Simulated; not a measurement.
# O8In6Sr2, PBE: a self-consistent calculation at fixed positions

Program: an electronic-structure code (development build), plane waves with its own PAW datasets. The cell is disordered. It was generated, and needn't be a real material.

## Input

Lengths are in Å, energies in eV and positions fractional. Keys for the starting density, mixing and convergence are left out.

```yaml
crystal:
  lattice:
    - [6.876544, 0.3272, -1.58955]
    - [0.667693, 5.135843, -0.369074]
    - [0.913162, -0.10954, 7.795527]
  atoms:
    - { symbol: O, position: [0.325214, 0.626443, 0.478917] }
    - { symbol: O, position: [0.076344, 0.318165, 0.569008] }
    - { symbol: In, position: [0.941377, 0.770201, 0.5148] }
    - { symbol: In, position: [0.38115, 0.243368, 0.268855] }
    - { symbol: O, position: [0.598263, 0.593912, 0.485649] }
    - { symbol: O, position: [0.185214, 0.026039, 0.427516] }
    - { symbol: O, position: [0.622603, 0.796036, 0.281605] }
    - { symbol: O, position: [0.217835, 0.775623, 0.719368] }
    - { symbol: O, position: [0.863359, 0.806291, 0.805407] }
    - { symbol: O, position: [0.469938, 0.625393, 0.083031] }
    - { symbol: Sr, position: [0.83661, 0.27284, 0.275182] }
    - { symbol: Sr, position: [0.108665, 0.230406, 0.911201] }
    - { symbol: In, position: [0.571379, 0.023793, 0.971139] }
    - { symbol: In, position: [0.418464, 0.182605, 0.631226] }
    - { symbol: In, position: [0.150705, 0.74516, 0.175837] }
    - { symbol: In, position: [0.658624, 0.49179, 0.842074] }
kpoints:
  mp_grid: { grid: [3, 4, 3], shift: [0.0, 0.5, 0.0] }
magnetization:
  spin_polarized: false
scf:
  occupations: { method: fermi_dirac }
  lower_state_search: "off"
hamiltonian:
  pseudopotentials: { kind: paw }
  xc: pbe
basis:
  ecutwfc: 420
```

## Result

- Free energy: -45198.5151 eV per cell, -2824.9072 eV per atom (its zero depends on the PAW datasets)
- Energy extrapolated to zero smearing: -45198.3538 eV per cell
- Valence electrons: 146
- k-points at the start of the run: 18
- Spin: not polarised

Electrons near each atom are the smooth valence density's integral over a sphere (radii in Å: O 0.95, In 1.40, Sr 1.40). The spheres may overlap, only waves up to 11 Å⁻¹ are summed, and the values aren't ionic charges.

| Atom | Electrons |
|---|---|
| O 1 | 5.32 |
| O 2 | 5.45 |
| In 3 | 11.26 |
| In 4 | 11.44 |
| O 5 | 5.32 |
| O 6 | 5.46 |
| O 7 | 5.32 |
| O 8 | 5.37 |
| O 9 | 5.42 |
| O 10 | 5.43 |
| Sr 11 | 8.05 |
| Sr 12 | 8.05 |
| In 13 | 11.47 |
| In 14 | 11.37 |
| In 15 | 11.44 |
| In 16 | 11.41 |

Long-wave Fourier components of the smooth valence density, as its integral over the cell times exp(-iG·r), in electrons:

| h k l | d, Å | Re | Im |
|---|---|---|---|
| 0 0 1 | 7.792 | -8.96 | -3.11 |
| 1 0 0 | 6.906 | -11.6 | -10.1 |
| 1 0 -1 | 5.445 | -2.73 | 8.51 |
| 0 1 0 | 5.094 | 0.74 | 5.26 |
| 1 0 1 | 4.930 | -17.9 | 12.4 |
| 1 1 0 | 4.507 | -3.69 | 3.76 |
| 0 1 -1 | 4.365 | 1.41 | -1.28 |
| 0 1 1 | 4.170 | 4.83 | -4.09 |
| 1 1 -1 | 4.101 | 0.43 | 3.44 |
| 0 0 2 | 3.896 | 0.99 | 4.10 |
| 1 -1 0 | 3.786 | 9.58 | -17.1 |
| 1 1 1 | 3.729 | 3.36 | -9.55 |
| 1 0 -2 | 3.548 | 18.8 | 0.61 |
| 2 0 0 | 3.453 | 6.69 | -9.72 |

This state isn't known to be the ground state.
